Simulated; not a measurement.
# PbCsCl3, a composed functional: a self-consistent calculation at fixed positions

Program: an electronic-structure code (development build), plane waves with its own PAW datasets. The cell is a known structure type with other elements put in, then strained and with its atoms displaced. It was generated, and needn't be a real material.

## Input

Lengths are in Å, energies in eV and positions fractional. Keys for the starting density, mixing and convergence are left out.

```yaml
crystal:
  lattice:
    - [5.593891, 0.01358, 0.040151]
    - [0.01358, 5.598653, 0.008136]
    - [0.040151, 0.008136, 5.642762]
  atoms:
    - { symbol: Pb, position: [0.513482, 0.497668, 0.503302] }
    - { symbol: Cs, position: [0.001164, 0.000166, 0.997165] }
    - { symbol: Cl, position: [0.988657, 0.493141, 0.504712] }
    - { symbol: Cl, position: [0.506381, 0.996007, 0.496708] }
    - { symbol: Cl, position: [0.4905, 0.501523, 0.986352] }
kpoints:
  mp_grid: { grid: [2, 2, 2], shift: [0, 0, 0] }
magnetization:
  spin_polarized: false
scf:
  occupations: { method: fermi_dirac }
hamiltonian:
  pseudopotentials: { kind: paw }
  xc: { exchange: pbe, correlation: pbe, exx: { coeff: 0.232 } }
basis:
  ecutwfc: 420
```

## Result

The hybrid ran on the mesh above. Its free energy and density were then corrected to a 3×3×3 mesh, by adding the change that a PBE run showed between the two meshes.

- Free energy: -20830.0212 eV per cell, -4166.0042 eV per atom (its zero depends on the PAW datasets)
- Valence electrons: 44
- k-points at the start of the run: 8
- Spin: not polarised

Electrons near each atom are the smooth valence density's integral over a sphere (radii in Å: Pb 1.40, Cs 1.40, Cl 1.28). The spheres may overlap, only waves up to 11 Å⁻¹ are summed, and the values aren't ionic charges.

| Atom | Electrons |
|---|---|
| Pb 1 | 11.84 |
| Cs 2 | 6.67 |
| Cl 3 | 6.25 |
| Cl 4 | 6.24 |
| Cl 5 | 6.23 |

Long-wave Fourier components of the smooth valence density, as its integral over the cell times exp(-iG·r), in electrons:

| h k l | d, Å | Re | Im |
|---|---|---|---|
| 0 0 1 | 5.642 | -10.8 | 0.90 |
| 0 1 0 | 5.599 | -10.8 | -0.22 |
| 1 0 0 | 5.593 | -10.8 | 1.19 |
| 1 0 1 | 4.001 | 9.17 | -1.93 |
| 0 1 1 | 3.980 | 9.14 | -0.50 |
| 0 1 -1 | 3.969 | 9.10 | 1.03 |
| 1 1 0 | 3.966 | 9.10 | -0.92 |
| 1 -1 0 | 3.947 | 9.02 | -0.43 |
| 1 0 -1 | 3.944 | 9.06 | -1.36 |
| 1 1 1 | 3.264 | 7.32 | 1.65 |
| 1 -1 1 | 3.247 | 7.27 | 1.42 |
| 1 1 -1 | 3.227 | 7.13 | 0.59 |
| 1 -1 -1 | 3.222 | 7.15 | 0.37 |
| 0 0 2 | 2.821 | 19.2 | 0.34 |

This state isn't known to be the ground state.
